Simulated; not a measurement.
# Y4Pd8Sn4, PBE: a self-consistent calculation at fixed positions

Program: an electronic-structure code (development build), plane waves with its own PAW datasets. The cell is strained, with displaced atoms. It was generated, and needn't be a real material.

## Input

Lengths are in Å, energies in eV and positions fractional. Keys for the starting density, mixing and convergence are left out.

```yaml
crystal:
  lattice:
    - [-6.844061, 3.552514, 3.390772]
    - [3.558398, -3.410418, 6.912183]
    - [3.436299, 3.483474, 0.097577]
  atoms:
    - { symbol: "Y", position: [0.267545, 0.371897, 0.196564] }
    - { symbol: "Y", position: [0.246667, 0.870857, 0.64268] }
    - { symbol: "Y", position: [0.690263, 0.09066, 0.378093] }
    - { symbol: "Y", position: [0.777731, 0.636497, 0.851109] }
    - { symbol: Pd, position: [0.109392, 0.176768, 0.498106] }
    - { symbol: Pd, position: [0.132026, 0.689988, 0.036082] }
    - { symbol: Pd, position: [0.632183, 0.924725, 0.813892] }
    - { symbol: Pd, position: [0.596498, 0.432433, 0.332703] }
    - { symbol: Pd, position: [0.345205, 0.574388, 0.661536] }
    - { symbol: Pd, position: [0.379084, 0.085047, 0.165579] }
    - { symbol: Pd, position: [0.924641, 0.34696, 0.878978] }
    - { symbol: Pd, position: [0.876918, 0.830989, 0.372761] }
    - { symbol: Sn, position: [0.024342, 0.022239, 0.009188] }
    - { symbol: Sn, position: [0.977055, 0.471668, 0.497566] }
    - { symbol: Sn, position: [0.481512, 0.781157, 0.257357] }
    - { symbol: Sn, position: [0.493923, 0.264391, 0.686094] }
kpoints:
  mp_grid: { grid: [3, 2, 4], shift: [0.0, 0.0, 0.5] }
magnetization:
  spin_polarized: false
scf:
  occupations: { method: fermi_dirac }
  lower_state_search: "off"
hamiltonian:
  pseudopotentials: { kind: paw }
  xc: pbe
basis:
  ecutwfc: 420
```

## Result

- Free energy: -95283.5768 eV per cell, -5955.2236 eV per atom (its zero depends on the PAW datasets)
- Energy extrapolated to zero smearing: -95283.4624 eV per cell
- Valence electrons: 244
- k-points at the start of the run: 12
- Spin: not polarised

Electrons near each atom are the smooth valence density's integral over a sphere (radii in Å: Y 1.40, Pd 1.40, Sn 1.40). The spheres may overlap, only waves up to 11 Å⁻¹ are summed, and the values aren't ionic charges.

| Atom | Electrons |
|---|---|
| Y 1 | 9.12 |
| Y 2 | 8.93 |
| Y 3 | 9.06 |
| Y 4 | 8.86 |
| Pd 5 | 17.33 |
| Pd 6 | 17.28 |
| Pd 7 | 17.32 |
| Pd 8 | 17.38 |
| Pd 9 | 17.24 |
| Pd 10 | 17.43 |
| Pd 11 | 17.50 |
| Pd 12 | 17.24 |
| Sn 13 | 12.27 |
| Sn 14 | 12.49 |
| Sn 15 | 12.30 |
| Sn 16 | 12.37 |

Long-wave Fourier components of the smooth valence density, as the integral over the cell of the density times exp(-iG·r), in electrons:

| h k l | d, Å | Re | Im |
|---|---|---|---|
| 0 1 0 | 8.345 | 2.16 | -0.88 |
| 1 0 0 | 7.993 | 1.62 | -10.0 |
| 1 -1 0 | 6.382 | -0.45 | 3.35 |
| 1 1 0 | 5.309 | -8.65 | 3.01 |
| 0 0 1 | 4.721 | -10.0 | -5.47 |
| 1 0 -1 | 4.632 | 13.0 | -10.2 |
| 1 -1 -1 | 4.198 | 0.45 | 13.6 |
| 0 2 0 | 4.172 | 2.88 | 10.0 |
| 0 1 -1 | 4.153 | 10.4 | 22.5 |
| 0 1 1 | 4.067 | 11.3 | 1.28 |
| 1 -2 0 | 4.011 | 25.7 | 9.40 |
| 2 0 0 | 3.996 | 23.1 | -0.61 |
| 1 1 -1 | 3.916 | -8.62 | -2.56 |
| 2 -1 0 | 3.891 | 2.12 | 7.98 |

This state isn't known to be the ground state.
